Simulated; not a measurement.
# Zn2Ge2Li4F, a composed functional: a self-consistent calculation at fixed positions

Program: an electronic-structure code (development build), plane waves with its own PAW datasets. The cell is a crystal's, with a point defect. It was generated, and needn't be a real material.

## Input

Lengths are in Å, energies in eV and positions fractional. Keys for the starting density, mixing and convergence are left out.

```yaml
crystal:
  lattice:
    - [-3.179223, -0.016089, 3.25755]
    - [3.140006, -0.063245, 3.218333]
    - [-0.047157, 6.132837, -0.079334]
  atoms:
    - { symbol: Zn, position: [0.003088, 0.45341, 0.761701] }
    - { symbol: Zn, position: [0.483242, 0.001399, 0.230365] }
    - { symbol: Ge, position: [0.007572, 0.97918, 0.501114] }
    - { symbol: Ge, position: [0.455515, 0.476077, 0.978994] }
    - { symbol: Li, position: [0.054764, 0.955519, 0.973881] }
    - { symbol: Li, position: [0.491546, 0.50426, 0.501749] }
    - { symbol: Li, position: [0.923943, 0.513127, 0.268448] }
    - { symbol: Li, position: [0.485564, 0.949029, 0.775655] }
    - { symbol: F, position: [0.816135, 0.208207, 0.603782] }
kpoints:
  mp_grid: { grid: [4, 4, 3], shift: [0.0, 0.0, 0.0] }
magnetization:
  spin_polarized: false
scf:
  occupations: { method: tetrahedron }
  lower_state_search: "off"
hamiltonian:
  pseudopotentials: { kind: paw }
  xc: { exchange: b88, correlation: pbe }
basis:
  ecutwfc: 420
```

## Result

- Free energy: -16892.2675 eV per cell, -1876.9186 eV per atom (its zero depends on the PAW datasets)
- Valence electrons: 71
- k-points at the start of the run: 26
- Spin: not polarised

Electrons near each atom are the smooth valence density's integral over a sphere (radii in Å: Zn 1.40, Ge 1.40, Li 1.40, F 0.96). The spheres may overlap, only waves up to 11 Å⁻¹ are summed, and the values aren't ionic charges.

| Atom | Electrons |
|---|---|
| Zn 1 | 12.19 |
| Zn 2 | 11.19 |
| Ge 3 | 15.05 |
| Ge 4 | 12.98 |
| Li 5 | 2.83 |
| Li 6 | 2.79 |
| Li 7 | 2.75 |
| Li 8 | 2.94 |
| F 9 | 7.22 |

Long-wave Fourier components of the smooth valence density, as its integral over the cell times exp(-iG·r), in electrons:

| h k l | d, Å | Re | Im |
|---|---|---|---|
| 0 0 1 | 6.131 | -2.98 | 6.14 |
| 1 0 0 | 4.550 | 2.51 | 0.37 |
| 0 1 0 | 4.494 | 1.82 | -7.39 |
| 0 1 -1 | 3.675 | -23.0 | 16.1 |
| 1 0 -1 | 3.666 | -17.6 | -22.4 |
| 1 0 1 | 3.642 | -22.1 | 7.58 |
| 0 1 1 | 3.576 | -11.7 | -12.5 |
| 1 1 0 | 3.237 | 7.71 | -0.52 |
| 1 -1 0 | 3.159 | -1.35 | 2.86 |
| 0 0 2 | 3.065 | 3.93 | -1.91 |
| 1 1 -1 | 2.893 | -8.07 | -1.64 |
| 1 1 1 | 2.833 | -5.09 | 7.98 |
| 1 -1 1 | 2.826 | -5.46 | -1.38 |
| 1 -1 -1 | 2.791 | 7.63 | 0.33 |

This state isn't known to be the ground state.
